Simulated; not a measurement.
# GdZn2, PBEsol: a self-consistent calculation at fixed positions

Program: an electronic-structure code (development build), plane waves with its own PAW datasets. The cell is a known structure type with other elements put in, at an estimated volume. It was generated, and needn't be a real material.

## Input

Lengths are in Å, energies in eV and positions fractional. Keys for the starting density, mixing and convergence are left out.

```yaml
crystal:
  lattice:
    - [4.20758215, 0.0, 0.0]
    - [-2.10379158, 3.64387711, 0.0]
    - [0.0, 0.0, 4.17752849]
  atoms:
    - { symbol: Gd, position: [0.0, 0.0, 0.0] }
    - { symbol: Zn, position: [0.3333, 0.6667, 0.5] }
    - { symbol: Zn, position: [0.6666, 0.3333, 0.5] }
kpoints:
  mp_grid: { grid: [5, 5, 4], shift: [0.0, 0.0, 0.0] }
magnetization:
  spin_polarized: false
scf:
  occupations: { method: fermi_dirac }
  lower_state_search: "off"
hamiltonian:
  pseudopotentials: { kind: paw }
  xc: pbesol
basis:
  ecutwfc: 420
```

## Result

- Free energy: -15783.7561 eV per cell, -5261.2520 eV per atom (its zero depends on the PAW datasets)
- Energy extrapolated to zero smearing: -15783.3070 eV per cell
- Valence electrons: 42
- k-points at the start of the run: 27
- Spin: not polarised

Electrons near each atom are the smooth valence density's integral over a sphere (radii in Å: Gd 1.40, Zn 1.40). The spheres may overlap, only waves up to 11 Å⁻¹ are summed, and the values aren't ionic charges.

| Atom | Electrons |
|---|---|
| Gd 1 | 15.75 |
| Zn 2 | 11.51 |
| Zn 3 | 11.51 |

Long-wave Fourier components of the smooth valence density, as the integral over the cell of the density times exp(-iG·r), in electrons:

| h k l | d, Å | Re | Im |
|---|---|---|---|
| 0 0 1 | 4.178 | -6.50 | 0.00 |
| 0 1 0 | 3.644 | 2.86 | 0.00 |
| 1 0 0 | 3.644 | 2.85 | 0.00 |
| 1 -1 0 | 3.644 | 2.85 | 0.00 |
| 0 1 1 | 2.746 | 17.7 | 0.00 |
| 0 1 -1 | 2.746 | 17.7 | 0.00 |
| 1 0 1 | 2.746 | 17.7 | 0.00 |
| 1 0 -1 | 2.746 | 17.7 | 0.00 |
| 1 -1 1 | 2.746 | 17.7 | 0.00 |
| 1 -1 -1 | 2.746 | 17.7 | 0.00 |
| 1 1 0 | 2.104 | 20.3 | 0.00 |
| 1 -2 0 | 2.104 | 20.3 | 0.00 |
| 2 -1 0 | 2.104 | 20.3 | 0.01 |
| 0 0 2 | 2.089 | 20.3 | 0.00 |

This state isn't known to be the ground state. Spin polarisation was switched off, and a magnetic state may lie much lower.
